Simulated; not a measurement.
# La3Mg3Tl3, a composed functional: a self-consistent calculation at fixed positions

Program: an electronic-structure code (development build), plane waves with its own PAW datasets. The cell is strained, with displaced atoms. It was generated, and needn't be a real material.

## Input

Lengths are in Å, energies in eV and positions fractional. Keys for the starting density, mixing and convergence are left out.

```yaml
crystal:
  lattice:
    - [7.950777, -0.003332, 0.005834]
    - [-3.978274, 6.871133, 0.002309]
    - [0.003568, 0.003691, 4.856733]
  atoms:
    - { symbol: La, position: [0.425628, 0.031051, 0.033786] }
    - { symbol: La, position: [0.597559, 0.585605, 0.002805] }
    - { symbol: La, position: [0.970027, 0.408065, 0.975154] }
    - { symbol: Mg, position: [0.745878, 0.99026, 0.493976] }
    - { symbol: Mg, position: [0.257612, 0.24895, 0.486305] }
    - { symbol: Mg, position: [0.965133, 0.737563, 0.501144] }
    - { symbol: Tl, position: [0.008106, 0.043123, 0.991032] }
    - { symbol: Tl, position: [0.717298, 0.365729, 0.516428] }
    - { symbol: Tl, position: [0.311245, 0.63822, 0.527514] }
kpoints:
  mp_grid: { grid: [2, 2, 2], shift: [0, 0, 0] }
magnetization:
  spin_polarized: false
scf:
  occupations: { method: fermi_dirac }
hamiltonian:
  pseudopotentials: { kind: paw }
  xc:
    exchange: hjs_pbesol
    correlation: pbesol
    exx: { coeff: 0.346, omega: 0.18 }
basis:
  ecutwfc: 420
```

## Result

The hybrid ran on the mesh above. Its free energy and density were then corrected to a 3×3×4 mesh, by adding the change that a PBEsol run showed between the two meshes.

- Free energy: -58416.0429 eV per cell, -6490.6714 eV per atom (its zero depends on the PAW datasets)
- Valence electrons: 102
- k-points at the start of the run: 8
- Spin: not polarised

Electrons near each atom are the smooth valence density's integral over a sphere (radii in Å: La 1.40, Mg 1.40, Tl 1.40). The spheres may overlap, only waves up to 11 Å⁻¹ are summed, and the values aren't ionic charges.

| Atom | Electrons |
|---|---|
| La 1 | 8.05 |
| La 2 | 8.08 |
| La 3 | 8.18 |
| Mg 4 | 8.83 |
| Mg 5 | 8.85 |
| Mg 6 | 8.91 |
| Tl 7 | 11.44 |
| Tl 8 | 11.59 |
| Tl 9 | 11.39 |

Long-wave Fourier components of the smooth valence density, as its integral over the cell times exp(-iG·r), in electrons:

| h k l | d, Å | Re | Im |
|---|---|---|---|
| 1 -1 0 | 6.884 | 3.42 | 0.33 |
| 1 0 0 | 6.879 | 6.65 | 4.75 |
| 0 1 0 | 6.870 | -1.87 | -4.33 |
| 0 0 1 | 4.857 | -14.3 | 1.86 |
| 2 -1 0 | 3.975 | 12.3 | -6.52 |
| 1 0 1 | 3.971 | 2.32 | 1.03 |
| 1 -2 0 | 3.970 | 13.3 | 6.58 |
| 1 -1 1 | 3.969 | 3.31 | -1.53 |
| 0 1 1 | 3.969 | 7.82 | -7.55 |
| 1 -1 -1 | 3.967 | 6.32 | 1.37 |
| 1 1 0 | 3.967 | 6.51 | 0.40 |
| 1 0 -1 | 3.964 | 3.32 | -2.80 |
| 0 1 -1 | 3.963 | 9.35 | -0.93 |
| 2 -2 0 | 3.442 | 2.41 | 2.68 |

This state isn't known to be the ground state.
